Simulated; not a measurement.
# K2V2Te4, r2SCAN with spin-orbit coupling: a self-consistent calculation at fixed positions

Program: an electronic-structure code (development build), plane waves with its own PAW datasets. The cell is a known structure type with other elements put in, at an estimated volume. It was generated, and needn't be a real material.

## Input

Lengths are in Å, energies in eV and positions fractional. Keys for the starting density, mixing and convergence are left out.

```yaml
crystal:
  lattice:
    - [-4.206134, 4.206134, 3.670899]
    - [4.206134, -4.206134, 3.670899]
    - [4.206134, 4.206134, -3.670899]
  atoms:
    - { symbol: K, position: [0.25, 0.25, 0.0] }
    - { symbol: K, position: [0.75, 0.75, 0.0] }
    - { symbol: V, position: [0.75, 0.25, 0.5] }
    - { symbol: V, position: [0.25, 0.75, 0.5] }
    - { symbol: Te, position: [0.68, 0.18, 0.86] }
    - { symbol: Te, position: [0.18, 0.32, 0.5] }
    - { symbol: Te, position: [0.32, 0.82, 0.14] }
    - { symbol: Te, position: [0.82, 0.68, 0.5] }
kpoints:
  mp_grid: { grid: [3, 3, 3], shift: [0.5, 0.5, 0.5] }
magnetization:
  noncollinear: true
  spin_orbit: true
scf:
  occupations: { method: fermi_dirac }
hamiltonian:
  pseudopotentials: { kind: paw_fr }
  xc: r2scan
basis:
  ecutwfc: 500
```

## Result

- Free energy: -36853.4473 eV per cell, -4606.6809 eV per atom (its zero depends on the PAW datasets)
- Energy extrapolated to zero smearing: -36853.3587 eV per cell
- Valence electrons: 108
- k-points at the start of the run: 6
- Spin: spinor wavefunctions, with every site's spin moment under 0.01 μB

Electrons near each atom are the smooth valence density's integral over a sphere (radii in Å: K 1.40, V 1.40, Te 1.40). The spheres may overlap, only waves up to 11 Å⁻¹ are summed, and the values aren't ionic charges.

| Atom | Electrons |
|---|---|
| K 1 | 7.84 |
| K 2 | 7.84 |
| V 3 | 11.66 |
| V 4 | 11.66 |
| Te 5 | 14.13 |
| Te 6 | 14.13 |
| Te 7 | 14.13 |
| Te 8 | 14.13 |

Long-wave Fourier components of the smooth valence density, as its integral over the cell times exp(-iG·r), in electrons:

| h k l | d, Å | Re | Im |
|---|---|---|---|
| 1 -1 0 | 5.948 | -17.7 | 0.00 |
| 0 0 1 | 5.948 | -17.7 | 0.00 |
| 1 -1 1 | 4.206 | 2.30 | 0.00 |
| 1 -1 -1 | 4.206 | 2.30 | 0.00 |
| 1 1 -1 | 3.671 | 13.6 | 0.00 |
| 2 -1 -1 | 3.348 | -28.8 | 0.00 |
| 0 1 1 | 3.348 | 28.8 | 0.00 |
| 0 1 -2 | 3.348 | -28.8 | 0.00 |
| 1 0 1 | 3.348 | -28.8 | 0.00 |
| 1 0 -2 | 3.348 | 28.8 | 0.00 |
| 1 -2 0 | 3.348 | -28.8 | 0.00 |
| 1 -2 1 | 3.348 | 28.8 | 0.00 |
| 2 -1 0 | 3.348 | 28.8 | 0.00 |
| 0 2 -1 | 3.124 | -0.61 | 0.00 |

A later search on this cell and these settings reached a state 252 meV per atom lower, so the state above isn't the ground state.
